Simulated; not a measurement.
# Zn2Mn2F8, a composed functional: a self-consistent calculation at fixed positions

Program: an electronic-structure code (development build), plane waves with its own PAW datasets. The cell is a known structure type with other elements put in, then strained and with its atoms displaced. It was generated, and needn't be a real material.

## Input

Lengths are in Å, energies in eV and positions fractional. Keys for the starting density, mixing and convergence are left out.

```yaml
crystal:
  lattice:
    - [3.978744, -0.007488, 0.009623]
    - [2.002772, -7.000196, 0.066509]
    - [-0.013688, 0.049042, -5.591925]
  atoms:
    - { symbol: Zn, position: [0.860365, 0.296293, 0.559753] }
    - { symbol: Zn, position: [0.167948, 0.684091, 0.03111] }
    - { symbol: Mn, position: [0.407536, 0.185883, 0.002987] }
    - { symbol: Mn, position: [0.589852, 0.826682, 0.487163] }
    - { symbol: F, position: [0.34998, 0.32907, 0.265247] }
    - { symbol: F, position: [0.680407, 0.672644, 0.762857] }
    - { symbol: F, position: [0.328433, 0.379518, 0.788234] }
    - { symbol: F, position: [0.701533, 0.596881, 0.318131] }
    - { symbol: F, position: [0.44549, 0.079329, 0.672355] }
    - { symbol: F, position: [0.521987, 0.939045, 0.176603] }
    - { symbol: F, position: [0.944308, 0.171503, 0.97559] }
    - { symbol: F, position: [0.087428, 0.838877, 0.471266] }
kpoints:
  mp_grid: { grid: [5, 3, 3], shift: [0.0, 0.5, 0.5] }
magnetization:
  spin_polarized: false
scf:
  occupations: { method: fermi_dirac }
  lower_state_search: "off"
hamiltonian:
  pseudopotentials: { kind: paw }
  xc:
    exchange: { pbe: { weight: 1.0, kappa: 0.587, mu: 0.2109 } }
    correlation: lyp
basis:
  ecutwfc: 420
```

## Result

- Free energy: -20868.6924 eV per cell, -1739.0577 eV per atom (its zero depends on the PAW datasets)
- Energy extrapolated to zero smearing: -20868.4325 eV per cell
- Valence electrons: 110
- k-points at the start of the run: 23
- Spin: not polarised

Electrons near each atom are the smooth valence density's integral over a sphere (radii in Å: Zn 1.40, Mn 1.40, F 0.96). The spheres may overlap, only waves up to 11 Å⁻¹ are summed, and the values aren't ionic charges.

| Atom | Electrons |
|---|---|
| Zn 1 | 10.62 |
| Zn 2 | 10.61 |
| Mn 3 | 15.62 |
| Mn 4 | 15.21 |
| F 5 | 6.70 |
| F 6 | 6.65 |
| F 7 | 6.69 |
| F 8 | 6.67 |
| F 9 | 6.70 |
| F 10 | 6.71 |
| F 11 | 6.69 |
| F 12 | 6.68 |

Long-wave Fourier components of the smooth valence density, as its integral over the cell times exp(-iG·r), in electrons:

| h k l | d, Å | Re | Im |
|---|---|---|---|
| 0 1 0 | 6.996 | 6.24 | -2.53 |
| 0 0 1 | 5.591 | -0.82 | 0.65 |
| 0 1 -1 | 4.405 | -10.1 | -13.3 |
| 0 1 1 | 4.331 | 7.42 | -15.1 |
| 1 1 0 | 3.831 | -20.5 | -0.84 |
| 1 0 0 | 3.823 | -20.5 | -2.35 |
| 0 2 0 | 3.498 | -30.1 | -0.66 |
| 1 1 -1 | 3.174 | -1.45 | 19.5 |
| 1 0 1 | 3.156 | -2.10 | -19.2 |
| 1 0 -1 | 3.156 | 1.73 | -23.6 |
| 1 1 1 | 3.146 | 2.66 | 20.4 |
| 1 2 0 | 3.033 | -3.52 | -1.14 |
| 1 -1 0 | 3.021 | -0.50 | -1.44 |
| 0 2 -1 | 2.989 | -7.04 | -25.6 |

This state isn't known to be the ground state.
